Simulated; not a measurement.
# V2F6, a composed functional: a self-consistent calculation at fixed positions

Program: an electronic-structure code (development build), plane waves with its own PAW datasets. The cell is a slab in vacuum. It was generated, and needn't be a real material.

## Input

Lengths are in Å, energies in eV and positions fractional. Keys for the starting density, mixing and convergence are left out.

```yaml
crystal:
  lattice:
    - [5.085139, 0.0, 0.0]
    - [2.486573, -4.345494, 0.0]
    - [0.0, 0.0, 14.510585]
  atoms:
    - { symbol: V, position: [0.966966, 0.951831, 0.042664] }
    - { symbol: V, position: [0.31068, 0.292668, 0.191251] }
    - { symbol: F, position: [0.396796, 0.953724, 0.26225] }
    - { symbol: F, position: [0.985392, 0.575155, 0.258007] }
    - { symbol: F, position: [0.59106, 0.353865, 0.25311] }
    - { symbol: F, position: [0.25366, 0.617201, 0.107998] }
    - { symbol: F, position: [0.641418, 0.009122, 0.111667] }
    - { symbol: F, position: [0.03134, 0.228886, 0.111024] }
kpoints:
  mp_grid: { grid: [4, 4, 1], shift: [0.5, 0.5, 0.0] }
magnetization:
  spin_polarized: false
scf:
  occupations: { method: fermi_dirac }
  lower_state_search: "off"
hamiltonian:
  pseudopotentials: { kind: paw }
  xc:
    exchange: { pbe: { weight: 1.0, kappa: 0.885, mu: 0.2576 } }
    correlation: pbe
basis:
  ecutwfc: 420
```

## Result

- Free energy: -10723.6896 eV per cell, -1340.4612 eV per atom (its zero depends on the PAW datasets)
- Energy extrapolated to zero smearing: -10723.4670 eV per cell
- Valence electrons: 68
- k-points at the start of the run: 8
- Spin: not polarised

Electrons near each atom are the smooth valence density's integral over a sphere (radii in Å: V 1.40, F 0.96). The spheres may overlap, only waves up to 11 Å⁻¹ are summed, and the values aren't ionic charges.

| Atom | Electrons |
|---|---|
| V 1 | 12.73 |
| V 2 | 13.36 |
| F 3 | 6.63 |
| F 4 | 6.63 |
| F 5 | 6.64 |
| F 6 | 6.77 |
| F 7 | 6.77 |
| F 8 | 6.75 |

Long-wave Fourier components of the smooth valence density, as its integral over the cell times exp(-iG·r), in electrons:

| h k l | d, Å | Re | Im |
|---|---|---|---|
| 0 0 1 | 14.511 | 31.5 | -49.3 |
| 0 0 2 | 7.255 | -15.2 | -31.5 |
| 0 0 3 | 4.837 | -8.58 | -0.72 |
| 1 0 0 | 4.414 | 4.26 | -9.59 |
| 1 1 0 | 4.364 | -2.43 | 13.7 |
| 0 1 0 | 4.346 | 6.08 | -9.24 |
| 1 0 1 | 4.223 | 0.57 | 0.31 |
| 1 0 -1 | 4.223 | 19.1 | -6.71 |
| 1 1 1 | 4.179 | 14.5 | 18.0 |
| 1 1 -1 | 4.179 | -2.00 | 1.23 |
| 0 1 1 | 4.163 | 0.03 | -0.86 |
| 0 1 -1 | 4.163 | 19.7 | -4.10 |
| 1 0 2 | 3.771 | 7.88 | 2.46 |
| 1 0 -2 | 3.771 | 21.6 | 11.7 |

This state isn't known to be the ground state.
